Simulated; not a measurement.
# ZrF6Cs2, PBE: a self-consistent calculation at fixed positions

Program: an electronic-structure code (development build), plane waves with its own PAW datasets. The cell is strained, with displaced atoms. It was generated, and needn't be a real material.

## Input

Lengths are in Å, energies in eV and positions fractional. Keys for the starting density, mixing and convergence are left out.

```yaml
crystal:
  lattice:
    - [3.273241, 5.489235, -0.046004]
    - [-3.086776, 5.381579, -0.051881]
    - [0.004593, -0.044171, 4.969833]
  atoms:
    - { symbol: Zr, position: [0.984296, 0.011268, 0.97929] }
    - { symbol: F, position: [0.160083, 0.690906, 0.211637] }
    - { symbol: F, position: [0.145442, 0.169001, 0.205347] }
    - { symbol: F, position: [0.673734, 0.157025, 0.194608] }
    - { symbol: F, position: [0.844226, 0.319677, 0.815302] }
    - { symbol: F, position: [0.322721, 0.83392, 0.80517] }
    - { symbol: F, position: [0.857411, 0.83188, 0.792978] }
    - { symbol: Cs, position: [0.336774, 0.347598, 0.693047] }
    - { symbol: Cs, position: [0.681725, 0.651462, 0.302572] }
kpoints:
  mp_grid: { grid: [3, 4, 4], shift: [0.0, 0.0, 0.5] }
magnetization:
  spin_polarized: false
scf:
  occupations: { method: fermi_dirac }
  lower_state_search: "off"
hamiltonian:
  pseudopotentials: { kind: paw }
  xc: pbe
basis:
  ecutwfc: 420
```

## Result

- Free energy: -20388.9287 eV per cell, -2265.4365 eV per atom (its zero depends on the PAW datasets)
- Energy extrapolated to zero smearing: -20388.9287 eV per cell
- Valence electrons: 72
- k-points at the start of the run: 24
- Spin: not polarised

Electrons near each atom are the smooth valence density's integral over a sphere (radii in Å: Zr 1.40, F 0.96, Cs 1.40). The spheres may overlap, only waves up to 11 Å⁻¹ are summed, and the values aren't ionic charges.

| Atom | Electrons |
|---|---|
| Zr 1 | 10.79 |
| F 2 | 6.71 |
| F 3 | 6.72 |
| F 4 | 6.72 |
| F 5 | 6.79 |
| F 6 | 6.71 |
| F 7 | 6.77 |
| Cs 8 | 6.71 |
| Cs 9 | 6.71 |

Long-wave Fourier components of the smooth valence density, as its integral over the cell times exp(-iG·r), in electrons:

| h k l | d, Å | Re | Im |
|---|---|---|---|
| 1 0 0 | 5.570 | 12.6 | 0.86 |
| 1 1 0 | 5.432 | 12.6 | 0.54 |
| 0 1 0 | 5.407 | 10.1 | -0.26 |
| 0 0 1 | 4.969 | 16.8 | 0.59 |
| 1 0 -1 | 3.721 | 12.2 | 0.80 |
| 1 1 -1 | 3.700 | 10.0 | -2.02 |
| 1 0 1 | 3.695 | 9.05 | 1.99 |
| 0 1 -1 | 3.679 | 13.6 | -1.76 |
| 0 1 1 | 3.639 | 7.95 | -0.75 |
| 1 1 1 | 3.634 | 12.5 | 0.37 |
| 2 1 0 | 3.194 | 1.91 | -1.02 |
| 1 -1 0 | 3.179 | 1.40 | 0.53 |
| 1 2 0 | 3.102 | 1.39 | 1.23 |
| 2 0 0 | 2.785 | -10.7 | 1.39 |

This state isn't known to be the ground state.
